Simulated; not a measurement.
# Ba4Cs2Pd2, r2SCAN: a self-consistent calculation at fixed positions

Program: an electronic-structure code (development build), plane waves with its own PAW datasets. The cell is a known structure type with other elements put in, at an estimated volume. It was generated, and needn't be a real material.

## Input

Lengths are in Å, energies in eV and positions fractional. Keys for the starting density, mixing and convergence are left out.

```yaml
crystal:
  lattice:
    - [2.102772, 3.642105, 0.0]
    - [-2.102772, 3.642105, 0.0]
    - [0.0, 0.0, 15.825818]
  atoms:
    - { symbol: Ba, position: [0.3333, 0.3334, 0.43] }
    - { symbol: Ba, position: [0.6666, 0.6667, 0.93] }
    - { symbol: Ba, position: [0.3333, 0.3334, 0.07] }
    - { symbol: Ba, position: [0.6667, 0.6667, 0.57] }
    - { symbol: Cs, position: [0.6667, 0.6666, 0.25] }
    - { symbol: Cs, position: [0.3334, 0.3333, 0.75] }
    - { symbol: Pd, position: [0.0, 0.0, 0.5] }
    - { symbol: Pd, position: [0.0, 0.0, 0.0] }
kpoints:
  mp_grid: { grid: [5, 5, 2], shift: [0.0, 0.0, 0.0] }
magnetization:
  spin_polarized: false
scf:
  occupations: { method: fermi_dirac }
  lower_state_search: "off"
hamiltonian:
  pseudopotentials: { kind: paw }
  xc: r2scan
basis:
  ecutwfc: 500
```

## Result

- Free energy: -49194.2560 eV per cell, -6149.2820 eV per atom (its zero depends on the PAW datasets)
- Energy extrapolated to zero smearing: -49194.1533 eV per cell
- Valence electrons: 94
- k-points at the start of the run: 26
- Spin: not polarised

Electrons near each atom are the smooth valence density's integral over a sphere (radii in Å: Ba 1.40, Cs 1.40, Pd 1.40). The spheres may overlap, only waves up to 11 Å⁻¹ are summed, and the values aren't ionic charges.

| Atom | Electrons |
|---|---|
| Ba 1 | 7.75 |
| Ba 2 | 7.75 |
| Ba 3 | 7.75 |
| Ba 4 | 7.75 |
| Cs 5 | 6.72 |
| Cs 6 | 6.72 |
| Pd 7 | 17.93 |
| Pd 8 | 17.93 |

Long-wave Fourier components of the smooth valence density, as its integral over the cell times exp(-iG·r), in electrons:

| h k l | d, Å | Re | Im |
|---|---|---|---|
| 0 0 2 | 7.913 | 40.3 | 0.00 |
| 0 0 4 | 3.957 | 33.0 | 0.00 |
| 0 1 0 | 3.642 | 13.7 | 0.00 |
| 1 0 0 | 3.642 | 13.7 | 0.00 |
| 1 1 0 | 3.642 | 13.7 | 0.00 |
| 0 1 1 | 3.549 | 0.18 | 0.00 |
| 0 1 -1 | 3.549 | -0.18 | 0.00 |
| 1 0 1 | 3.549 | 0.18 | 0.00 |
| 1 0 -1 | 3.549 | -0.18 | 0.00 |
| 1 1 1 | 3.549 | -0.18 | 0.00 |
| 1 1 -1 | 3.549 | 0.18 | 0.00 |
| 0 1 2 | 3.308 | 23.6 | 0.00 |
| 0 1 -2 | 3.308 | 23.6 | 0.00 |
| 1 0 2 | 3.308 | 23.6 | 0.00 |

This state isn't known to be the ground state.
